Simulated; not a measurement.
# Cl6HfTe4, PBE: a self-consistent calculation at fixed positions

Program: an electronic-structure code (development build), plane waves with its own PAW datasets. The cell is strained, with displaced atoms. It was generated, and needn't be a real material.

## Input

Lengths are in Å, energies in eV and positions fractional. Keys for the starting density, mixing and convergence are left out.

```yaml
crystal:
  lattice:
    - [6.671405, -0.003986, -0.019903]
    - [0.612748, 6.720598, 0.017707]
    - [1.892176, 2.006834, 7.280742]
  atoms:
    - { symbol: Cl, position: [0.112263, 0.638475, 0.110701] }
    - { symbol: Cl, position: [0.882273, 0.355539, 0.881124] }
    - { symbol: Hf, position: [0.009664, 0.003378, 0.00093] }
    - { symbol: Cl, position: [0.212996, 0.029686, 0.690214] }
    - { symbol: Cl, position: [0.78143, 0.976358, 0.301208] }
    - { symbol: Cl, position: [0.251744, 0.13967, 0.081602] }
    - { symbol: Cl, position: [0.728439, 0.868926, 0.915086] }
    - { symbol: Te, position: [0.492137, 0.424003, 0.288538] }
    - { symbol: Te, position: [0.5045, 0.580875, 0.704234] }
    - { symbol: Te, position: [0.26162, 0.667475, 0.465496] }
    - { symbol: Te, position: [0.727232, 0.324757, 0.544681] }
kpoints:
  mp_grid: { grid: [3, 3, 3], shift: [0.0, 0.5, 0.0] }
magnetization:
  spin_polarized: false
scf:
  occupations: { method: fermi_dirac }
  lower_state_search: "off"
hamiltonian:
  pseudopotentials: { kind: paw }
  xc: pbe
basis:
  ecutwfc: 420
```

## Result

- Free energy: -50128.0843 eV per cell, -4557.0986 eV per atom (its zero depends on the PAW datasets)
- Energy extrapolated to zero smearing: -50128.0823 eV per cell
- Valence electrons: 132
- k-points at the start of the run: 14
- Spin: not polarised

Electrons near each atom are the smooth valence density's integral over a sphere (radii in Å: Cl 1.28, Hf 1.40, Te 1.40). The spheres may overlap, only waves up to 11 Å⁻¹ are summed, and the values aren't ionic charges.

| Atom | Electrons |
|---|---|
| Cl 1 | 6.24 |
| Cl 2 | 6.25 |
| Hf 3 | 24.17 |
| Cl 4 | 6.25 |
| Cl 5 | 6.25 |
| Cl 6 | 6.35 |
| Cl 7 | 6.24 |
| Te 8 | 14.03 |
| Te 9 | 14.07 |
| Te 10 | 14.06 |
| Te 11 | 14.04 |

Long-wave Fourier components of the smooth valence density, as its integral over the cell times exp(-iG·r), in electrons:

| h k l | d, Å | Re | Im |
|---|---|---|---|
| 0 0 1 | 7.280 | 4.70 | 0.83 |
| 1 0 0 | 6.474 | 3.32 | -1.60 |
| 0 1 0 | 6.474 | -1.89 | -0.98 |
| 0 1 1 | 5.649 | 35.3 | -0.76 |
| 1 0 1 | 5.489 | 29.4 | -1.22 |
| 1 1 1 | 4.741 | 14.3 | -2.12 |
| 1 1 0 | 4.635 | 57.5 | -0.75 |
| 1 -1 0 | 4.523 | 23.9 | 0.38 |
| 1 0 -1 | 4.375 | 40.9 | -0.38 |
| 0 1 -1 | 4.299 | 37.4 | -0.65 |
| 1 -1 -1 | 3.896 | 32.5 | 0.77 |
| 1 -1 1 | 3.791 | 27.0 | -1.52 |
| 0 0 2 | 3.640 | 18.4 | -2.45 |
| 0 1 2 | 3.615 | 18.2 | 0.90 |

This state isn't known to be the ground state.
